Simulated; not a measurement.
# La2RuFeAs2O2, PBE +U: a self-consistent calculation at fixed positions

Program: an electronic-structure code (development build), plane waves with its own PAW datasets. The cell is a crystal's, with a point defect. It was generated, and needn't be a real material.

## Input

Lengths are in Å, energies in eV and positions fractional. Keys for the starting density, mixing and convergence are left out.

```yaml
crystal:
  lattice:
    - [4.106389, 0.001929, -0.008326]
    - [0.001929, 4.111631, -0.003072]
    - [-0.018036, -0.006655, 8.908313]
  atoms:
    - { symbol: La, position: [0.252997, 0.231772, 0.141367] }
    - { symbol: La, position: [0.757236, 0.753062, 0.857652] }
    - { symbol: Ru, position: [0.737261, 0.251695, 0.504375] }
    - { symbol: Fe, position: [0.264055, 0.750571, 0.511836] }
    - { symbol: As, position: [0.258518, 0.259322, 0.652608] }
    - { symbol: As, position: [0.753878, 0.735206, 0.352856] }
    - { symbol: O, position: [0.742764, 0.254091, 0.997458] }
    - { symbol: O, position: [0.234342, 0.740686, 0.001745] }
kpoints:
  mp_grid: { grid: [5, 5, 2], shift: [0.5, 0.5, 0.5] }
magnetization:
  spin_polarized: true
scf:
  occupations: { method: fermi_dirac }
hamiltonian:
  pseudopotentials: { kind: paw }
  xc: pbe
  hubbard:
    projectors: all-electron-ortho-atomic
    sites:
      - { species: Fe, l: d, u_eff: 6.35 }
      - { species: Ru, l: d, u_eff: 2.99 }
    double_counting: amf
basis:
  ecutwfc: 420
```

## Result

- Free energy: -33718.5160 eV per cell, -4214.8145 eV per atom (its zero depends on the PAW datasets)
- Energy extrapolated to zero smearing: -33718.4691 eV per cell
- Valence electrons: 96
- k-points at the start of the run: 25
- Spin: collinear
- Total spin moment of the cell: about 0.0 μB

Electrons near each atom are the smooth valence density's integral over a sphere (radii in Å: La 1.40, Ru 1.40, Fe 1.40, As 1.40, O 0.95). The spheres may overlap, only waves up to 11 Å⁻¹ are summed, and the values aren't ionic charges. The spin moments are the program's own, from other spheres that don't overlap.

| Atom | Electrons | Spin moment, μB |
|---|---|---|
| La 1 | 8.23 | 0.01 |
| La 2 | 8.24 | 0.00 |
| Ru 3 | 15.27 | 0.31 |
| Fe 4 | 15.60 | -0.46 |
| As 5 | 14.43 | 0.03 |
| As 6 | 14.34 | 0.04 |
| O 7 | 5.68 | 0.00 |
| O 8 | 5.68 | 0.00 |

Long-wave Fourier components of the smooth valence density, as its integral over the cell times exp(-iG·r), in electrons:

| h k l | d, Å | Re | Im |
|---|---|---|---|
| 0 0 1 | 8.908 | -23.2 | 1.90 |
| 0 0 2 | 4.454 | 26.3 | -2.38 |
| 0 1 0 | 4.112 | -1.52 | 1.06 |
| 1 0 0 | 4.106 | -2.05 | -1.02 |
| 0 1 -1 | 3.735 | -8.28 | -1.39 |
| 1 0 -1 | 3.735 | -7.80 | 1.44 |
| 0 1 1 | 3.731 | 10.5 | -1.62 |
| 1 0 1 | 3.724 | 13.0 | 0.31 |
| 1 0 -2 | 3.025 | 27.2 | -2.14 |
| 0 1 -2 | 3.023 | 25.6 | 2.90 |
| 0 1 2 | 3.019 | -25.8 | 1.48 |
| 1 0 2 | 3.013 | -30.0 | 0.18 |
| 0 0 3 | 2.969 | 0.51 | 2.31 |
| 1 1 0 | 2.907 | 2.16 | 0.72 |

A later search on this cell and these settings reached a state 1.9 meV per atom lower, so the state above isn't the ground state.
